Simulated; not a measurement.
# O6Ge2Cu2, r2SCAN: a self-consistent calculation at fixed positions

Program: an electronic-structure code (development build), plane waves with its own PAW datasets. The cell is strained, with displaced atoms. It was generated, and needn't be a real material.

## Input

Lengths are in Å, energies in eV and positions fractional. Keys for the starting density, mixing and convergence are left out.

```yaml
crystal:
  lattice:
    - [4.806508, -0.056289, 0.077762]
    - [-0.099166, 8.816496, -0.180466]
    - [0.047681, -0.062811, 3.050002]
  atoms:
    - { symbol: O, position: [0.282704, 0.079223, 0.495276] }
    - { symbol: O, position: [0.709508, 0.920739, 0.500107] }
    - { symbol: O, position: [0.295667, 0.416186, 0.52026] }
    - { symbol: O, position: [0.72152, 0.584655, 0.501299] }
    - { symbol: Ge, position: [0.078215, 0.248138, 0.506447] }
    - { symbol: Ge, position: [0.922143, 0.750793, 0.502065] }
    - { symbol: O, position: [0.862259, 0.247548, 0.003417] }
    - { symbol: O, position: [0.136709, 0.755434, 0.003309] }
    - { symbol: Cu, position: [0.504246, 0.999717, 0.993149] }
    - { symbol: Cu, position: [0.494515, 0.500188, 0.000864] }
kpoints:
  mp_grid: { grid: [4, 2, 6], shift: [0.5, 0.5, 0.5] }
magnetization:
  spin_polarized: false
scf:
  occupations: { method: fermi_dirac }
  lower_state_search: "off"
hamiltonian:
  pseudopotentials: { kind: paw }
  xc: r2scan
basis:
  ecutwfc: 500
```

## Result

- Free energy: -25276.6879 eV per cell, -2527.6688 eV per atom (its zero depends on the PAW datasets)
- Energy extrapolated to zero smearing: -25276.6274 eV per cell
- Valence electrons: 102
- k-points at the start of the run: 24
- Spin: not polarised

Electrons near each atom are the smooth valence density's integral over a sphere (radii in Å: O 0.95, Ge 1.40, Cu 1.40). The spheres may overlap, only waves up to 11 Å⁻¹ are summed, and the values aren't ionic charges.

| Atom | Electrons |
|---|---|
| O 1 | 5.71 |
| O 2 | 5.71 |
| O 3 | 5.74 |
| O 4 | 5.76 |
| Ge 5 | 14.26 |
| Ge 6 | 14.37 |
| O 7 | 5.71 |
| O 8 | 5.71 |
| Cu 9 | 18.81 |
| Cu 10 | 18.82 |

Long-wave Fourier components of the smooth valence density, as the integral over the cell of the density times exp(-iG·r), in electrons:

| h k l | d, Å | Re | Im |
|---|---|---|---|
| 0 1 0 | 8.809 | 0.69 | 0.08 |
| 1 0 0 | 4.804 | -11.1 | -0.05 |
| 0 2 0 | 4.405 | 11.0 | 0.03 |
| 1 -1 0 | 4.257 | 12.8 | 0.57 |
| 1 1 0 | 4.179 | -12.1 | 0.86 |
| 1 -2 0 | 3.283 | -56.1 | 0.51 |
| 1 2 0 | 3.212 | -54.6 | -0.77 |
| 0 0 1 | 3.047 | 1.04 | 1.35 |
| 0 3 0 | 2.936 | -0.29 | 0.14 |
| 0 1 -1 | 2.916 | -0.56 | -0.07 |
| 0 1 1 | 2.844 | 0.34 | 0.06 |
| 1 0 1 | 2.610 | -33.0 | -0.51 |
| 0 2 -1 | 2.555 | 28.4 | -0.08 |
| 1 0 -1 | 2.538 | -33.5 | 0.16 |

This state isn't known to be the ground state.
